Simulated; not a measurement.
# Se2Sc2, PBEsol: a self-consistent calculation at fixed positions

Program: an electronic-structure code (development build), plane waves with its own PAW datasets. The cell is a slab in vacuum. It was generated, and needn't be a real material.

## Input

Lengths are in Å, energies in eV and positions fractional. Keys for the starting density, mixing and convergence are left out.

```yaml
crystal:
  lattice:
    - [3.893616, 0.0, 0.0]
    - [1.969464, 3.322886, 0.0]
    - [0.0, 0.0, 21.77172938]
  atoms:
    - { symbol: Se, position: [0.772697, 0.753235, 0.45189707] }
    - { symbol: Se, position: [0.061939, 0.126083, 0.60958545] }
    - { symbol: Sc, position: [0.071349, 0.128729, 0.39041455] }
    - { symbol: Sc, position: [0.392071, 0.505104, 0.52969943] }
kpoints:
  mp_grid: { grid: [5, 5, 1], shift: [0.5, 0.0, 0.0] }
magnetization:
  spin_polarized: false
scf:
  occupations: { method: cold, width: 0.0815 }
  lower_state_search: "off"
hamiltonian:
  pseudopotentials: { kind: paw }
  xc: pbesol
efield:
  axis: 3
  dipole_correction: true
  amplitude: 0.229
basis:
  ecutwfc: 420
```

## Result

- Free energy: -15074.8480 eV per cell, -3768.7120 eV per atom (its zero depends on the PAW datasets)
- Energy extrapolated to zero smearing: -15074.8514 eV per cell
- Valence electrons: 54
- k-points at the start of the run: 13
- Spin: not polarised

Electrons near each atom are the smooth valence density's integral over a sphere (radii in Å: Se 1.40, Sc 1.40). The spheres may overlap, only waves up to 11 Å⁻¹ are summed, and the values aren't ionic charges.

| Atom | Electrons |
|---|---|
| Se 1 | 15.29 |
| Se 2 | 14.86 |
| Sc 3 | 9.54 |
| Sc 4 | 9.47 |

Long-wave Fourier components of the smooth valence density, as the integral over the cell of the density times exp(-iG·r), in electrons:

| h k l | d, Å | Re | Im |
|---|---|---|---|
| 0 0 1 | 21.772 | -46.4 | 0.50 |
| 0 0 2 | 10.886 | 27.3 | -0.04 |
| 0 0 3 | 7.257 | -5.70 | -1.96 |
| 0 0 4 | 5.443 | -9.79 | 5.14 |
| 0 0 5 | 4.354 | 14.9 | -8.10 |
| 0 0 6 | 3.629 | -10.8 | 9.24 |
| 1 1 0 | 3.369 | 0.55 | -11.2 |
| 1 0 0 | 3.349 | 13.2 | -0.16 |
| 1 1 1 | 3.330 | 3.11 | 13.3 |
| 1 1 -1 | 3.330 | -2.06 | 1.60 |
| 0 1 0 | 3.323 | 6.15 | -1.33 |
| 1 0 1 | 3.311 | -4.25 | 0.44 |
| 1 0 -1 | 3.311 | -14.5 | -2.58 |
| 0 1 1 | 3.285 | 2.09 | -0.18 |

This state isn't known to be the ground state.
